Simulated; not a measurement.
# GeNb, r2SCAN: a self-consistent calculation at fixed positions

Program: an electronic-structure code (development build), plane waves with its own PAW datasets. The system is an isolated atom, molecule or cluster in a periodic box.

## Input

Lengths are in Å, energies in eV and positions fractional. Keys for the starting density, mixing and convergence are left out.

```yaml
crystal:
  lattice:
    - [11.962255, 0.0, 0.0]
    - [0.0, 10.851803, 0.0]
    - [0.0, 0.0, 11.045652]
  atoms:
    - { symbol: Ge, position: [0.510198, 0.258907, 0.31514] }
    - { symbol: Nb, position: [0.302288, 0.187643, 0.390228] }
kpoints:
  mp_grid: { grid: [1, 1, 1], shift: [0.0, 0.0, 0.0] }
magnetization:
  spin_polarized: false
scf:
  occupations: { method: fermi_dirac }
  lower_state_search: "off"
hamiltonian:
  pseudopotentials: { kind: paw }
  xc: r2scan
basis:
  ecutwfc: 500
```

## Result

- Free energy: -8856.6558 eV per cell, -4428.3279 eV per atom (its zero depends on the PAW datasets)
- Energy extrapolated to zero smearing: -8856.5179 eV per cell
- Valence electrons: 27
- k-points at the start of the run: 1
- Spin: not polarised

Electrons near each atom are the smooth valence density's integral over a sphere (radii in Å: Ge 1.40, Nb 1.40). The spheres may overlap, only waves up to 11 Å⁻¹ are summed, and the values aren't ionic charges.

| Atom | Electrons |
|---|---|
| Ge 1 | 12.47 |
| Nb 2 | 10.98 |

Long-wave Fourier components of the smooth valence density, as its integral over the cell times exp(-iG·r), in electrons:

| h k l | d, Å | Re | Im |
|---|---|---|---|
| 1 0 0 | 11.962 | -17.7 | -10.6 |
| 0 0 1 | 11.046 | -14.8 | -20.2 |
| 0 1 0 | 10.852 | 3.83 | -24.8 |
| 1 0 1 | 8.115 | 1.98 | 22.6 |
| 1 0 -1 | 8.115 | 14.4 | -6.52 |
| 1 1 0 | 8.037 | -9.91 | 12.5 |
| 1 -1 0 | 8.037 | 8.54 | -20.8 |
| 0 1 1 | 7.741 | -21.9 | 11.3 |
| 0 1 -1 | 7.741 | 15.7 | 15.5 |
| 1 1 1 | 6.499 | 19.0 | 1.01 |
| 1 1 -1 | 6.499 | -3.53 | -10.2 |
| 1 -1 1 | 6.499 | -22.6 | 5.52 |
| 1 -1 -1 | 6.499 | 10.1 | 15.8 |
| 2 0 0 | 5.981 | 4.25 | 5.06 |

This state isn't known to be the ground state.
